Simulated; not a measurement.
# In5YbRh, PBE +U: a self-consistent calculation at fixed positions

Program: an electronic-structure code (development build), plane waves with its own PAW datasets. The cell matches entry 1536989 of the Crystallography Open Database, at 1.009 times its volume per atom.

## Input

Lengths are in Å, energies in eV and positions fractional. Keys for the starting density, mixing and convergence are left out.

```yaml
crystal:
  lattice:
    - [4.608705, 0.0, 0.0]
    - [0.0, 4.608705, 0.0]
    - [0.0, 0.0, 7.463871]
  atoms:
    - { symbol: In, position: [0.5, 0.5, 0.0] }
    - { symbol: Yb, position: [0.0, 0.0, 0.0] }
    - { symbol: Rh, position: [0.0, 0.0, 0.5] }
    - { symbol: In, position: [0.5, 0.0, 0.30078] }
    - { symbol: In, position: [0.0, 0.5, 0.30078] }
    - { symbol: In, position: [0.5, 0.0, 0.69922] }
    - { symbol: In, position: [0.0, 0.5, 0.69922] }
kpoints:
  mp_grid: { grid: [4, 4, 3], shift: [0.5, 0.5, 0.0] }
magnetization:
  spin_polarized: false
scf:
  occupations: { method: fermi_dirac, width: 0.1107 }
hamiltonian:
  pseudopotentials: { kind: paw }
  xc: pbe
  hubbard:
    projectors: all-electron-ortho-atomic
    sites: [{ species: Yb, l: f, u_eff: 6.71 }]
basis:
  ecutwfc: 420
```

## Result

- Free energy: -48189.4655 eV per cell, -6884.2094 eV per atom (its zero depends on the PAW datasets)
- Energy extrapolated to zero smearing: -48189.4219 eV per cell
- Valence electrons: 106
- k-points at the start of the run: 6
- Spin: not polarised

Electrons near each atom are the smooth valence density's integral over a sphere (radii in Å: In 1.40, Yb 1.40, Rh 1.40). The spheres may overlap, only waves up to 11 Å⁻¹ are summed, and the values aren't ionic charges.

| Atom | Electrons |
|---|---|
| In 1 | 11.50 |
| Yb 2 | 22.20 |
| Rh 3 | 16.36 |
| In 4 | 11.54 |
| In 5 | 11.54 |
| In 6 | 11.54 |
| In 7 | 11.54 |

Eigenvalues of the Hubbard occupation matrices (for one spin):

- Yb 2 4f: 0.99 0.99 0.99 0.99 1.00 1.00 1.00

Long-wave Fourier components of the smooth valence density, as its integral over the cell times exp(-iG·r), in electrons:

| h k l | d, Å | Re | Im |
|---|---|---|---|
| 0 0 1 | 7.464 | 3.58 | 0.00 |
| 0 1 0 | 4.609 | 23.9 | 0.00 |
| 1 0 0 | 4.609 | 23.9 | 0.00 |
| 0 1 1 | 3.921 | -3.30 | 0.00 |
| 0 1 -1 | 3.921 | -3.30 | 0.00 |
| 1 0 1 | 3.921 | -3.30 | 0.00 |
| 1 0 -1 | 3.921 | -3.30 | 0.00 |
| 0 0 2 | 3.732 | 11.4 | 0.00 |
| 1 1 0 | 3.259 | 4.41 | 0.00 |
| 1 -1 0 | 3.259 | 4.41 | 0.00 |
| 1 1 1 | 2.987 | 22.7 | 0.00 |
| 1 1 -1 | 2.987 | 22.7 | 0.00 |
| 1 -1 1 | 2.987 | 22.7 | 0.00 |
| 1 -1 -1 | 2.987 | 22.7 | 0.00 |

This state isn't known to be the ground state.
